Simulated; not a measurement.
# LiSb2Os2, r2SCAN with spin-orbit coupling: a self-consistent calculation at fixed positions

Program: an electronic-structure code (development build), plane waves with its own PAW datasets. The cell is a known structure type with other elements put in, at an estimated volume. It was generated, and needn't be a real material.

## Input

Lengths are in Å, energies in eV and positions fractional. Keys for the starting density, mixing and convergence are left out.

```yaml
crystal:
  lattice:
    - [0.0, 4.22198, 0.0]
    - [4.22198, 0.0, 0.0]
    - [2.11099, 2.11099, -5.160821]
  atoms:
    - { symbol: Li, position: [0.0, 0.0, 0.0] }
    - { symbol: Sb, position: [0.3828, 0.3828, 0.2344] }
    - { symbol: Sb, position: [0.6172, 0.6172, 0.7656] }
    - { symbol: Os, position: [0.75, 0.25, 0.5], spin: 2, spin_axis: [0.6128, 0.48113, 0.62689] }
    - { symbol: Os, position: [0.25, 0.75, 0.5], spin: 2, spin_axis: [0.6128, 0.48113, 0.62689] }
kpoints:
  mp_grid: { grid: [5, 5, 4], shift: [0.5, 0.5, 0.0] }
magnetization:
  noncollinear: true
  spin_orbit: true
scf:
  occupations: { method: cold, width: 0.0261 }
hamiltonian:
  pseudopotentials: { kind: paw_fr }
  xc: r2scan
basis:
  ecutwfc: 500
```

## Result

- Free energy: -35924.8922 eV per cell, -7184.9784 eV per atom (its zero depends on the PAW datasets)
- Energy extrapolated to zero smearing: -35924.8924 eV per cell
- Valence electrons: 65
- k-points at the start of the run: 51
- Spin: spinor wavefunctions
- Total spin moment of the cell: about (0.1, 0.0, 0.0) μB

Electrons near each atom are the smooth valence density's integral over a sphere (radii in Å: Li 1.40, Sb 1.40, Os 1.40). The spheres may overlap, only waves up to 11 Å⁻¹ are summed, and the values aren't ionic charges. The spin moments are the program's own, under a smooth weight round each atom that overlaps its neighbours', so an atom can show some of a neighbour's spin and they needn't add up to the total.

| Atom | Electrons | Spin moment (x, y, z), μB |
|---|---|---|
| Li 1 | 2.46 | 0.00, 0.00, 0.00 |
| Sb 2 | 13.83 | 0.00, 0.00, 0.00 |
| Sb 3 | 13.83 | 0.00, 0.00, 0.00 |
| Os 4 | 15.17 | 0.02, 0.02, 0.02 |
| Os 5 | 15.17 | 0.02, 0.02, 0.02 |

Long-wave Fourier components of the smooth valence density, as its integral over the cell times exp(-iG·r), in electrons:

| h k l | d, Å | Re | Im |
|---|---|---|---|
| 0 0 1 | 5.161 | -21.6 | 0.00 |
| 0 1 0 | 3.908 | -13.7 | 0.00 |
| 0 1 1 | 3.908 | -13.7 | 0.00 |
| 1 0 0 | 3.908 | -13.7 | 0.00 |
| 1 0 1 | 3.908 | -13.7 | 0.00 |
| 1 1 1 | 2.985 | 1.26 | 0.00 |
| 1 -1 0 | 2.985 | 1.26 | 0.00 |
| 0 1 2 | 2.667 | 11.2 | 0.00 |
| 0 1 -1 | 2.667 | 11.2 | 0.00 |
| 1 0 2 | 2.667 | 11.2 | 0.00 |
| 1 0 -1 | 2.667 | 11.2 | 0.00 |
| 1 1 0 | 2.584 | 18.5 | 0.00 |
| 1 1 2 | 2.584 | 18.5 | 0.00 |
| 1 -1 1 | 2.584 | 18.5 | 0.00 |

This state isn't known to be the ground state.
